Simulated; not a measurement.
# CdSr2O6Co, a composed functional: a self-consistent calculation at fixed positions

Program: an electronic-structure code (development build), plane waves with its own PAW datasets. The cell is a known structure type with other elements put in, at an estimated volume. It was generated, and needn't be a real material.

## Input

Lengths are in Å, energies in eV and positions fractional. Keys for the starting density, mixing and convergence are left out.

```yaml
crystal:
  lattice:
    - [0.0, 4.083904, 4.083904]
    - [4.083904, 0.0, 4.083904]
    - [4.083904, 4.083904, 0.0]
  atoms:
    - { symbol: Cd, position: [0.0, 0.0, 0.0] }
    - { symbol: Sr, position: [0.25, 0.25, 0.25] }
    - { symbol: Sr, position: [0.75, 0.75, 0.75] }
    - { symbol: O, position: [0.75, 0.25, 0.25] }
    - { symbol: O, position: [0.25, 0.75, 0.25] }
    - { symbol: O, position: [0.25, 0.75, 0.75] }
    - { symbol: O, position: [0.75, 0.25, 0.75] }
    - { symbol: O, position: [0.25, 0.25, 0.75] }
    - { symbol: O, position: [0.75, 0.75, 0.25] }
    - { symbol: Co, position: [0.5, 0.5, 0.5] }
kpoints:
  mp_grid: { grid: [4, 4, 4], shift: [0.0, 0.0, 0.0] }
magnetization:
  spin_polarized: false
scf:
  occupations: { method: fermi_dirac }
  lower_state_search: "off"
hamiltonian:
  pseudopotentials: { kind: paw }
  xc: { exchange: rpbe, correlation: lyp }
basis:
  ecutwfc: 420
```

## Result

- Free energy: -23909.9827 eV per cell, -2390.9983 eV per atom (its zero depends on the PAW datasets)
- Energy extrapolated to zero smearing: -23909.7870 eV per cell
- Valence electrons: 93
- k-points at the start of the run: 8
- Spin: not polarised

Electrons near each atom are the smooth valence density's integral over a sphere (radii in Å: Cd 1.40, Sr 1.40, O 0.95, Co 1.39). The spheres may overlap, only waves up to 11 Å⁻¹ are summed, and the values aren't ionic charges.

| Atom | Electrons |
|---|---|
| Cd 1 | 19.46 |
| Sr 2 | 7.94 |
| Sr 3 | 7.94 |
| O 4 | 5.58 |
| O 5 | 5.58 |
| O 6 | 5.58 |
| O 7 | 5.58 |
| O 8 | 5.58 |
| O 9 | 5.58 |
| Co 10 | 16.74 |

Long-wave Fourier components of the smooth valence density, as its integral over the cell times exp(-iG·r), in electrons:

| h k l | d, Å | Re | Im |
|---|---|---|---|
| 0 0 1 | 4.716 | 1.96 | 0.00 |
| 0 1 0 | 4.716 | 1.96 | 0.00 |
| 1 0 0 | 4.716 | 1.96 | 0.00 |
| 1 1 1 | 4.716 | 1.96 | 0.00 |
| 0 1 1 | 4.084 | 27.7 | 0.00 |
| 1 0 1 | 4.084 | 27.7 | 0.00 |
| 1 1 0 | 4.084 | 27.7 | 0.00 |
| 0 1 -1 | 2.888 | 25.2 | 0.00 |
| 1 0 -1 | 2.888 | 25.2 | 0.00 |
| 1 1 2 | 2.888 | 25.2 | 0.00 |
| 1 -1 0 | 2.888 | 25.2 | 0.00 |
| 1 2 1 | 2.888 | 25.2 | 0.00 |
| 2 1 1 | 2.888 | 25.2 | 0.00 |
| 0 1 2 | 2.463 | 0.45 | 0.00 |

This state isn't known to be the ground state.
